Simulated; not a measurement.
# Ni2Mn2O6, PBE with on-site exact exchange: a self-consistent calculation at fixed positions

Program: an electronic-structure code (development build), plane waves with its own PAW datasets. The cell is a known structure type with other elements put in, at an estimated volume. It was generated, and needn't be a real material.

## Input

Lengths are in Å, energies in eV and positions fractional. Keys for the starting density, mixing and convergence are left out.

```yaml
crystal:
  lattice:
    - [2.53162644, 4.38490435, 0.0]
    - [-2.53162644, 4.38490435, 0.0]
    - [0.0, -2.92326923, 4.53293695]
  atoms:
    - { symbol: Ni, position: [0.2871, 0.2871, 0.8613] }
    - { symbol: Ni, position: [0.7871, 0.7871, 0.3613] }
    - { symbol: Mn, position: [0.0, 0.0, 0.0] }
    - { symbol: Mn, position: [0.5, 0.5, 0.5] }
    - { symbol: O, position: [0.109, 0.3638, 0.1923] }
    - { symbol: O, position: [0.7195, 0.109, 0.1923] }
    - { symbol: O, position: [0.3638, 0.7195, 0.1923] }
    - { symbol: O, position: [0.2195, 0.8638, 0.6923] }
    - { symbol: O, position: [0.8638, 0.609, 0.6923] }
    - { symbol: O, position: [0.609, 0.2195, 0.6923] }
kpoints:
  mp_grid: { grid: [4, 4, 4], shift: [0.0, 0.0, 0.5] }
magnetization:
  spin_polarized: true
scf:
  occupations: { method: fermi_dirac, width: 0.0471 }
hamiltonian:
  pseudopotentials: { kind: paw }
  xc: pbe
  hubbard:
    projectors: all-electron-ortho-atomic
    sites: [{ species: Ni, l: d, exx: { coeff: 0.13 } }]
basis:
  ecutwfc: 420
```

## Result

- Free energy: -22868.5982 eV per cell, -2286.8598 eV per atom (its zero depends on the PAW datasets)
- Energy extrapolated to zero smearing: -22868.5982 eV per cell
- Valence electrons: 102
- k-points at the start of the run: 32 (the crystal's symmetry wasn't imposed)
- Spin: collinear
- Total spin moment of the cell: about 2.0 μB

Electrons near each atom are the smooth valence density's integral over a sphere (radii in Å: Ni 1.38, Mn 1.40, O 0.95). The spheres may overlap, only waves up to 11 Å⁻¹ are summed, and the values aren't ionic charges. The spin moments are the program's own, from other spheres that don't overlap.

| Atom | Electrons | Spin moment, μB |
|---|---|---|
| Ni 1 | 17.53 | -1.59 |
| Ni 2 | 17.53 | -1.59 |
| Mn 3 | 15.34 | 2.37 |
| Mn 4 | 15.34 | 2.37 |
| O 5 | 5.67 | -0.05 |
| O 6 | 5.67 | -0.05 |
| O 7 | 5.67 | -0.05 |
| O 8 | 5.67 | -0.05 |
| O 9 | 5.67 | -0.05 |
| O 10 | 5.67 | -0.05 |

Long-wave Fourier components of the smooth valence density, as its integral over the cell times exp(-iG·r), in electrons:

| h k l | d, Å | Re | Im |
|---|---|---|---|
| 0 1 -1 | 3.685 | 0.10 | -15.1 |
| 1 0 -1 | 3.685 | 0.10 | -15.1 |
| 1 1 0 | 3.685 | 0.10 | 15.1 |
| 0 1 1 | 2.687 | 30.8 | -21.1 |
| 1 0 1 | 2.687 | 30.8 | -21.1 |
| 1 1 -2 | 2.687 | 30.8 | 21.1 |
| 1 -1 0 | 2.532 | 31.8 | 0.00 |
| 1 2 -1 | 2.532 | 31.8 | 0.00 |
| 2 1 -1 | 2.532 | 31.8 | 0.00 |
| 0 0 2 | 2.267 | -2.87 | 8.63 |
| 1 -1 1 | 2.210 | 15.4 | 5.89 |
| 1 -1 -1 | 2.210 | -15.4 | 5.89 |
| 1 2 0 | 2.210 | 15.4 | 5.89 |
| 2 1 0 | 2.210 | -15.4 | -5.89 |

This state isn't known to be the ground state.
